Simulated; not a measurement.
# Cu2Se2, PBE +U: a self-consistent calculation at fixed positions

Program: an electronic-structure code (development build), plane waves with its own PAW datasets. The cell is a known structure type with other elements put in, at an estimated volume. It was generated, and needn't be a real material.

## Input

Lengths are in Å, energies in eV and positions fractional. Keys for the starting density, mixing and convergence are left out.

```yaml
crystal:
  lattice:
    - [2.62103098, 2.62103098, 0.0]
    - [-2.62103098, 2.62103098, 0.0]
    - [0.0, 0.0, 5.24206197]
  atoms:
    - { symbol: Cu, position: [0.0, 0.0, 0.0], spin: 1.0 }
    - { symbol: Cu, position: [0.5, 0.5, 0.5], spin: 1.0 }
    - { symbol: Se, position: [0.0, 0.0, 0.5] }
    - { symbol: Se, position: [0.5, 0.5, 0.0] }
kpoints:
  mp_grid: { grid: [5, 5, 4], shift: [0.5, 0.5, 0.5] }
magnetization:
  spin_polarized: true
scf:
  occupations: { method: gaussian, width: 0.011 }
hamiltonian:
  pseudopotentials: { kind: paw }
  xc: pbe
  hubbard:
    projectors: all-electron-ortho-atomic
    sites: [{ species: Cu, l: d, u_eff: 6.32 }]
basis:
  ecutwfc: 420
```

## Result

- Free energy: -24187.0378 eV per cell, -6046.7595 eV per atom (its zero depends on the PAW datasets)
- Energy extrapolated to zero smearing: -24187.0378 eV per cell
- Valence electrons: 70
- k-points at the start of the run: 12
- Spin: collinear
- Total spin moment of the cell: about 0.5 μB

Electrons near each atom are the smooth valence density's integral over a sphere (radii in Å: Cu 1.40, Se 1.40). The spheres may overlap, only waves up to 11 Å⁻¹ are summed, and the values aren't ionic charges. The spin moments are the program's own, from other spheres that don't overlap.

| Atom | Electrons | Spin moment, μB |
|---|---|---|
| Cu 1 | 18.57 | 0.07 |
| Cu 2 | 18.57 | 0.07 |
| Se 3 | 15.02 | 0.15 |
| Se 4 | 15.02 | 0.15 |

Long-wave Fourier components of the smooth valence density, as the integral over the cell of the density times exp(-iG·r), in electrons:

| h k l | d, Å | Re | Im |
|---|---|---|---|
| 0 1 1 | 3.026 | 7.49 | 0.00 |
| 0 1 -1 | 3.026 | 7.49 | 0.00 |
| 1 0 1 | 3.026 | 7.49 | 0.00 |
| 1 0 -1 | 3.026 | 7.49 | 0.00 |
| 0 0 2 | 2.621 | 46.9 | 0.00 |
| 1 1 0 | 2.621 | 47.0 | 0.00 |
| 1 -1 0 | 2.621 | 47.0 | 0.00 |
| 1 1 2 | 1.853 | 35.9 | 0.00 |
| 1 1 -2 | 1.853 | 35.9 | 0.00 |
| 1 -1 2 | 1.853 | 35.9 | 0.00 |
| 1 -1 -2 | 1.853 | 35.9 | 0.00 |
| 0 2 0 | 1.853 | 35.9 | 0.00 |
| 2 0 0 | 1.853 | 35.9 | 0.00 |
| 0 1 3 | 1.581 | 6.41 | 0.00 |

This state isn't known to be the ground state.
